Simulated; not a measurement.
# O, PBEsol: a self-consistent calculation at fixed positions

Program: an electronic-structure code (development build), plane waves with its own PAW datasets. The system is an isolated atom, molecule or cluster in a periodic box.

## Input

Lengths are in Å, energies in eV and positions fractional. Keys for the starting density, mixing and convergence are left out.

```yaml
crystal:
  lattice:
    - [9.220885, 0.0, 0.0]
    - [0.0, 11.503473, 0.0]
    - [0.0, 0.0, 11.97459]
  atoms:
    - { symbol: O, position: [0.653559, 0.001989, 0.705277] }
kpoints:
  mp_grid: { grid: [1, 1, 1], shift: [0.0, 0.0, 0.0] }
magnetization:
  spin_polarized: false
scf:
  occupations: { method: fermi_dirac }
  lower_state_search: "off"
hamiltonian:
  pseudopotentials: { kind: paw }
  xc: pbesol
basis:
  ecutwfc: 420
```

## Result

- Free energy: -553.4481 eV per cell, -553.4481 eV per atom (its zero depends on the PAW datasets)
- Energy extrapolated to zero smearing: -553.2572 eV per cell
- Valence electrons: 6
- k-points at the start of the run: 1
- Spin: not polarised

Electrons near each atom are the smooth valence density's integral over a sphere (radii in Å: O 0.95). The spheres may overlap, only waves up to 11 Å⁻¹ are summed, and the values aren't ionic charges.

| Atom | Electrons |
|---|---|
| O 1 | 5.00 |

Long-wave Fourier components of the smooth valence density, as its integral over the cell times exp(-iG·r), in electrons:

| h k l | d, Å | Re | Im |
|---|---|---|---|
| 0 0 1 | 11.975 | -1.62 | 5.62 |
| 0 1 0 | 11.504 | 5.84 | -0.07 |
| 1 0 0 | 9.221 | -3.28 | 4.73 |
| 0 1 1 | 8.296 | -1.51 | 5.49 |
| 0 1 -1 | 8.296 | -1.65 | -5.45 |
| 1 0 1 | 7.306 | -3.55 | -4.35 |
| 1 0 -1 | 7.306 | 5.32 | 1.79 |
| 1 1 0 | 7.195 | -3.13 | 4.65 |
| 1 -1 0 | 7.195 | -3.25 | 4.56 |
| 1 1 1 | 6.167 | -3.51 | -4.20 |
| 1 1 -1 | 6.167 | 5.21 | 1.68 |
| 1 -1 1 | 6.167 | -3.40 | -4.28 |
| 1 -1 -1 | 6.167 | 5.16 | 1.81 |
| 0 0 2 | 5.987 | -4.60 | -2.90 |

This state isn't known to be the ground state.
